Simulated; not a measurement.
# Ta2S4Sn2, PBE: a self-consistent calculation at fixed positions

Program: an electronic-structure code (development build), plane waves with its own PAW datasets. The cell is a slab in vacuum. It was generated, and needn't be a real material.

## Input

Lengths are in Å, energies in eV and positions fractional. Keys for the starting density, mixing and convergence are left out.

```yaml
crystal:
  lattice:
    - [3.328006, 0.0, 0.0]
    - [-0.011661, 18.052645, 0.0]
    - [0.0, 0.0, 14.004209]
  atoms:
    - { symbol: Ta, position: [0.480414, 0.248971, 0.102339] }
    - { symbol: Ta, position: [0.968237, 0.73813, 0.172117] }
    - { symbol: S, position: [0.07204, 0.164288, 0.03777] }
    - { symbol: S, position: [0.129046, 0.659577, 0.037737] }
    - { symbol: S, position: [0.012481, 0.335834, 0.018816] }
    - { symbol: S, position: [0.15647, 0.832206, 0.03722] }
    - { symbol: Sn, position: [0.116024, 0.995558, 0.025378] }
    - { symbol: Sn, position: [0.083838, 0.499554, 0.025952] }
kpoints:
  mp_grid: { grid: [5, 1, 1], shift: [0.0, 0.5, 0.0] }
magnetization:
  spin_polarized: false
scf:
  occupations: { method: fermi_dirac }
  lower_state_search: "off"
hamiltonian:
  pseudopotentials: { kind: paw }
  xc: pbe
basis:
  ecutwfc: 420
```

## Result

- Free energy: -35516.4324 eV per cell, -4439.5540 eV per atom (its zero depends on the PAW datasets)
- Energy extrapolated to zero smearing: -35516.2904 eV per cell
- Valence electrons: 78
- k-points at the start of the run: 3
- Spin: not polarised

Electrons near each atom are the smooth valence density's integral over a sphere (radii in Å: Ta 1.40, S 1.32, Sn 1.40). The spheres may overlap, only waves up to 11 Å⁻¹ are summed, and the values aren't ionic charges.

| Atom | Electrons |
|---|---|
| Ta 1 | 11.08 |
| Ta 2 | 10.75 |
| S 3 | 5.41 |
| S 4 | 5.15 |
| S 5 | 5.24 |
| S 6 | 5.03 |
| Sn 7 | 11.96 |
| Sn 8 | 11.97 |

Long-wave Fourier components of the smooth valence density, as its integral over the cell times exp(-iG·r), in electrons:

| h k l | d, Å | Re | Im |
|---|---|---|---|
| 0 1 0 | 18.053 | -1.13 | 0.28 |
| 0 0 1 | 14.004 | 65.3 | -27.5 |
| 0 1 1 | 11.065 | 3.34 | -3.27 |
| 0 1 -1 | 11.065 | -4.68 | -4.32 |
| 0 2 0 | 9.026 | -8.13 | -1.35 |
| 0 2 1 | 7.587 | -1.63 | 14.4 |
| 0 2 -1 | 7.587 | 2.56 | -14.9 |
| 0 0 2 | 7.002 | 39.4 | -36.1 |
| 0 1 2 | 6.528 | -0.27 | -8.96 |
| 0 1 -2 | 6.528 | 0.43 | -9.40 |
| 0 3 0 | 6.018 | 2.09 | 1.26 |
| 0 2 2 | 5.533 | 14.1 | 16.1 |
| 0 2 -2 | 5.533 | 18.6 | -12.7 |
| 0 3 1 | 5.529 | -1.54 | 3.14 |

This state isn't known to be the ground state.
